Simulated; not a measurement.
# F3KMn, a composed functional: a self-consistent calculation at fixed positions

Program: an electronic-structure code (development build), plane waves with its own PAW datasets. The cell is strained, with displaced atoms. It was generated, and needn't be a real material.

## Input

Lengths are in Å, energies in eV and positions fractional. Keys for the starting density, mixing and convergence are left out.

```yaml
crystal:
  lattice:
    - [4.246027, -0.015939, 0.014132]
    - [-0.015939, 4.142945, -0.001883]
    - [0.014132, -0.001883, 4.284807]
  atoms:
    - { symbol: F, position: [0.490965, 0.996471, 0.986776], spin: 0.0 }
    - { symbol: F, position: [0.012741, 0.486333, 0.016982], spin: 0.0 }
    - { symbol: F, position: [0.979712, 0.99249, 0.475985], spin: 0.0 }
    - { symbol: K, position: [0.514117, 0.51772, 0.494187], spin: 0.0 }
    - { symbol: Mn, position: [0.984494, 0.030082, 0.001247], spin: 4.5 }
kpoints:
  mp_grid: { grid: [3, 3, 3], shift: [0, 0, 0] }
magnetization:
  spin_polarized: true
scf:
  occupations: { method: fermi_dirac }
hamiltonian:
  pseudopotentials: { kind: paw }
  xc: { preset: r2scan0, exx: 0.054 }
basis:
  ecutwfc: 500
```

## Result

The hybrid ran on the mesh above. Its free energy and density were then corrected to a 4×4×4 mesh, by adding the change that an r2SCAN run showed between the two meshes.

- Free energy: -7881.3052 eV per cell, -1576.2610 eV per atom (its zero depends on the PAW datasets)
- Valence electrons: 45
- k-points at the start of the run: 14
- Spin: collinear
- Total spin moment of the cell: about 5.0 μB

Electrons near each atom are the smooth valence density's integral over a sphere (radii in Å: F 0.96, K 1.40, Mn 1.40). The spheres may overlap, only waves up to 11 Å⁻¹ are summed, and the values aren't ionic charges. The spin moments are the program's own, from other spheres that don't overlap.

| Atom | Electrons | Spin moment, μB |
|---|---|---|
| F 1 | 6.75 | 0.06 |
| F 2 | 6.78 | 0.07 |
| F 3 | 6.75 | 0.06 |
| K 4 | 7.80 | 0.00 |
| Mn 5 | 14.28 | 4.00 |

Long-wave Fourier components of the smooth valence density, as its integral over the cell times exp(-iG·r), in electrons:

| h k l | d, Å | Re | Im |
|---|---|---|---|
| 0 0 1 | 4.285 | 12.0 | -1.44 |
| 1 0 0 | 4.246 | 11.8 | 1.68 |
| 0 1 0 | 4.143 | 11.7 | -1.63 |
| 1 0 1 | 3.026 | 9.99 | -2.69 |
| 1 0 -1 | 3.006 | 9.72 | 0.88 |
| 0 1 -1 | 2.980 | 9.66 | -3.43 |
| 0 1 1 | 2.977 | 9.62 | -2.79 |
| 1 -1 0 | 2.977 | 9.40 | 4.20 |
| 1 1 0 | 2.954 | 9.50 | -1.44 |
| 1 -1 1 | 2.451 | -9.55 | 1.90 |
| 1 -1 -1 | 2.439 | -9.85 | 3.57 |
| 1 1 1 | 2.437 | -9.13 | -2.10 |
| 1 1 -1 | 2.428 | -9.33 | -0.46 |
| 0 0 2 | 2.142 | 24.1 | 1.21 |

This state isn't known to be the ground state.
